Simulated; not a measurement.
# Cs2CdCl4, a composed functional: a self-consistent calculation at fixed positions

Program: an electronic-structure code (development build), plane waves with its own PAW datasets. The cell is strained, with displaced atoms. It was generated, and needn't be a real material.

## Input

Lengths are in Å, energies in eV and positions fractional. Keys for the starting density, mixing and convergence are left out.

```yaml
crystal:
  lattice:
    - [-0.052286, 5.324291, 0.072194]
    - [5.263478, -0.052286, 0.043037]
    - [2.536541, 2.520162, -8.183565]
  atoms:
    - { symbol: Cs, position: [0.353242, 0.352573, 0.277338] }
    - { symbol: Cs, position: [0.662148, 0.659948, 0.715465] }
    - { symbol: Cd, position: [0.996289, 0.015712, 0.015461] }
    - { symbol: Cl, position: [0.1306, 0.158586, 0.699772] }
    - { symbol: Cl, position: [0.834829, 0.860655, 0.305621] }
    - { symbol: Cl, position: [0.520479, 0.012196, 0.976057] }
    - { symbol: Cl, position: [0.015186, 0.461115, 0.004355] }
kpoints:
  mp_grid: { grid: [4, 4, 3], shift: [0.5, 0.5, 0.5] }
magnetization:
  spin_polarized: false
scf:
  occupations: { method: fermi_dirac }
  lower_state_search: "off"
hamiltonian:
  pseudopotentials: { kind: paw }
  xc:
    exchange: { pbe: { weight: 1.0, kappa: 1.167, mu: 0.1558 } }
    correlation: lda
basis:
  ecutwfc: 420
```

## Result

- Free energy: -23959.9267 eV per cell, -3422.8467 eV per atom (its zero depends on the PAW datasets)
- Energy extrapolated to zero smearing: -23959.9267 eV per cell
- Valence electrons: 66
- k-points at the start of the run: 24
- Spin: not polarised

Electrons near each atom are the smooth valence density's integral over a sphere (radii in Å: Cs 1.40, Cd 1.40, Cl 1.28). The spheres may overlap, only waves up to 11 Å⁻¹ are summed, and the values aren't ionic charges.

| Atom | Electrons |
|---|---|
| Cs 1 | 6.71 |
| Cs 2 | 6.71 |
| Cd 3 | 18.77 |
| Cl 4 | 6.24 |
| Cl 5 | 6.28 |
| Cl 6 | 6.28 |
| Cl 7 | 6.34 |

Long-wave Fourier components of the smooth valence density, as its integral over the cell times exp(-iG·r), in electrons:

| h k l | d, Å | Re | Im |
|---|---|---|---|
| 0 0 1 | 8.238 | 24.3 | -0.95 |
| 1 0 0 | 5.106 | 17.1 | 1.63 |
| 0 1 0 | 5.037 | 17.0 | -3.64 |
| 1 0 1 | 5.024 | 14.9 | -1.26 |
| 0 1 1 | 4.988 | 14.9 | -4.42 |
| 0 0 2 | 4.119 | 8.29 | -2.06 |
| 1 0 -1 | 3.876 | 14.7 | 1.12 |
| 0 1 -1 | 3.832 | 14.5 | -2.46 |
| 1 -1 0 | 3.780 | 24.0 | 5.15 |
| 1 0 2 | 3.770 | 13.3 | -4.79 |
| 0 1 2 | 3.768 | 12.9 | -3.38 |
| 1 1 1 | 3.705 | 23.3 | -3.17 |
| 1 -1 -1 | 3.446 | 1.76 | 4.89 |
| 1 -1 1 | 3.426 | 2.11 | 1.06 |

This state isn't known to be the ground state.
